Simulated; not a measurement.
# PdTb2Ru4Al6, BLYP: a self-consistent calculation at fixed positions

Program: an electronic-structure code (development build), plane waves with its own PAW datasets. The cell is a known structure type with other elements put in, at an estimated volume. It was generated, and needn't be a real material.

## Input

Lengths are in Å, energies in eV and positions fractional. Keys for the starting density, mixing and convergence are left out.

```yaml
crystal:
  lattice:
    - [4.135036, 0.0, 0.0]
    - [-2.067518, 3.58105, 0.0]
    - [-2.067518, 1.193683, 16.91722]
  atoms:
    - { symbol: Pd, position: [0.0, 0.0, 0.0] }
    - { symbol: Tb, position: [0.43357, 0.56643, 0.30081] }
    - { symbol: Tb, position: [0.56643, 0.43357, 0.69919] }
    - { symbol: Ru, position: [0.13491, 0.86509, 0.40473] }
    - { symbol: Ru, position: [0.86509, 0.13491, 0.59527] }
    - { symbol: Al, position: [0.68206, 0.31794, 0.04608] }
    - { symbol: Al, position: [0.31794, 0.68206, 0.95392] }
    - { symbol: Al, position: [0.81494, 0.18506, 0.44472] }
    - { symbol: Al, position: [0.18506, 0.81494, 0.55528] }
    - { symbol: Ru, position: [0.73371, 0.26629, 0.20103] }
    - { symbol: Ru, position: [0.26629, 0.73371, 0.79897] }
    - { symbol: Al, position: [0.04996, 0.95004, 0.14988] }
    - { symbol: Al, position: [0.95004, 0.04996, 0.85012] }
kpoints:
  mp_grid: { grid: [5, 5, 1], shift: [0.5, 0.5, 0.0] }
magnetization:
  spin_polarized: false
scf:
  occupations: { method: gaussian, width: 0.217 }
  lower_state_search: "off"
hamiltonian:
  pseudopotentials: { kind: paw }
  xc: blyp
basis:
  ecutwfc: 420
```

## Result

- Free energy: -53726.7833 eV per cell, -4132.8295 eV per atom (its zero depends on the PAW datasets)
- Energy extrapolated to zero smearing: -53726.3147 eV per cell
- Valence electrons: 138
- k-points at the start of the run: 9
- Spin: not polarised

Electrons near each atom are the smooth valence density's integral over a sphere (radii in Å: Pd 1.40, Tb 1.40, Ru 1.40, Al 1.40). The spheres may overlap, only waves up to 11 Å⁻¹ are summed, and the values aren't ionic charges.

| Atom | Electrons |
|---|---|
| Pd 1 | 17.78 |
| Tb 2 | 16.95 |
| Tb 3 | 16.95 |
| Ru 4 | 15.32 |
| Ru 5 | 15.32 |
| Al 6 | 2.32 |
| Al 7 | 2.32 |
| Al 8 | 2.38 |
| Al 9 | 2.38 |
| Ru 10 | 15.26 |
| Ru 11 | 15.26 |
| Al 12 | 2.26 |
| Al 13 | 2.26 |

Long-wave Fourier components of the smooth valence density, as its integral over the cell times exp(-iG·r), in electrons:

| h k l | d, Å | Re | Im |
|---|---|---|---|
| 0 0 1 | 16.917 | -6.97 | 0.00 |
| 0 0 2 | 8.459 | -18.4 | 0.00 |
| 0 0 3 | 5.639 | 23.0 | 0.00 |
| 0 0 4 | 4.229 | 12.1 | 0.00 |
| 0 1 0 | 3.572 | 3.41 | 0.00 |
| 1 0 0 | 3.572 | 3.41 | 0.00 |
| 1 -1 -1 | 3.572 | 3.37 | 0.00 |
| 0 1 1 | 3.546 | 5.10 | 0.00 |
| 1 0 -1 | 3.546 | 5.10 | 0.00 |
| 1 -1 0 | 3.546 | 5.07 | 0.00 |
| 0 1 -1 | 3.446 | 9.37 | 0.00 |
| 1 0 1 | 3.446 | 9.37 | 0.00 |
| 1 -1 -2 | 3.446 | 9.38 | 0.00 |
| 0 0 5 | 3.383 | 30.7 | 0.00 |

A later search on this cell and these settings reached a state 2.6 meV per atom lower, so the state above isn't the ground state.
